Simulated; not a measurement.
# TlBiS2, LDA with spin-orbit coupling: a self-consistent calculation at fixed positions

Program: an electronic-structure code (development build), plane waves with its own PAW datasets. The cell is a known structure type with other elements put in, at an estimated volume, with no exact symmetry. It was generated, and needn't be a real material.

## Input

Lengths are in Å, energies in eV and positions fractional. Keys for the starting density, mixing and convergence are left out.

```yaml
crystal:
  lattice:
    - [2.01228, 3.40885337, -0.00862116]
    - [-2.22608715, 3.53229545, -0.0029788]
    - [0.06124622, -2.32561361, 6.88718851]
  atoms:
    - { symbol: Tl, position: [0.489328, 0.503635, 0.498023] }
    - { symbol: Bi, position: [0.007445, 0.00808, 0.996915] }
    - { symbol: S, position: [0.274209, 0.251211, 0.772938] }
    - { symbol: S, position: [0.72882, 0.73811, 0.212072] }
kpoints:
  mp_grid: { grid: [5, 5, 3], shift: [0.5, 0.0, 0.5] }
magnetization:
  noncollinear: true
  spin_orbit: true
scf:
  occupations: { method: fermi_dirac }
hamiltonian:
  pseudopotentials: { kind: paw_fr }
  xc: lda
basis:
  ecutwfc: 420
```

## Result

- Free energy: -25046.6996 eV per cell, -6261.6749 eV per atom (its zero depends on the PAW datasets)
- Energy extrapolated to zero smearing: -25046.6933 eV per cell
- Valence electrons: 40
- k-points at the start of the run: 38
- Spin: spinor wavefunctions, with every site's spin moment under 0.01 μB

Electrons near each atom are the smooth valence density's integral over a sphere (radii in Å: Tl 1.40, Bi 1.40, S 1.32). The spheres may overlap, only waves up to 11 Å⁻¹ are summed, and the values aren't ionic charges.

| Atom | Electrons |
|---|---|
| Tl 1 | 11.20 |
| Bi 2 | 12.74 |
| S 3 | 5.21 |
| S 4 | 5.21 |

Long-wave Fourier components of the smooth valence density, as its integral over the cell times exp(-iG·r), in electrons:

| h k l | d, Å | Re | Im |
|---|---|---|---|
| 0 0 1 | 6.883 | 3.59 | 0.20 |
| 0 1 0 | 3.655 | 0.83 | -0.29 |
| 0 1 -1 | 3.493 | 10.5 | -0.83 |
| 1 0 0 | 3.467 | 0.15 | -0.93 |
| 0 0 2 | 3.442 | 10.9 | -0.01 |
| 1 1 -1 | 3.420 | 0.95 | -1.27 |
| 1 0 -1 | 3.336 | 10.2 | 0.19 |
| 1 1 0 | 3.282 | 10.2 | -0.64 |
| 0 1 1 | 3.015 | 20.0 | 0.11 |
| 1 0 1 | 2.902 | 18.9 | 0.50 |
| 1 1 -2 | 2.882 | 18.8 | -1.22 |
| 0 1 -2 | 2.760 | -0.63 | -0.25 |
| 1 0 -2 | 2.684 | -0.16 | -0.74 |
| 1 1 1 | 2.650 | -0.64 | -0.98 |

This state isn't known to be the ground state.
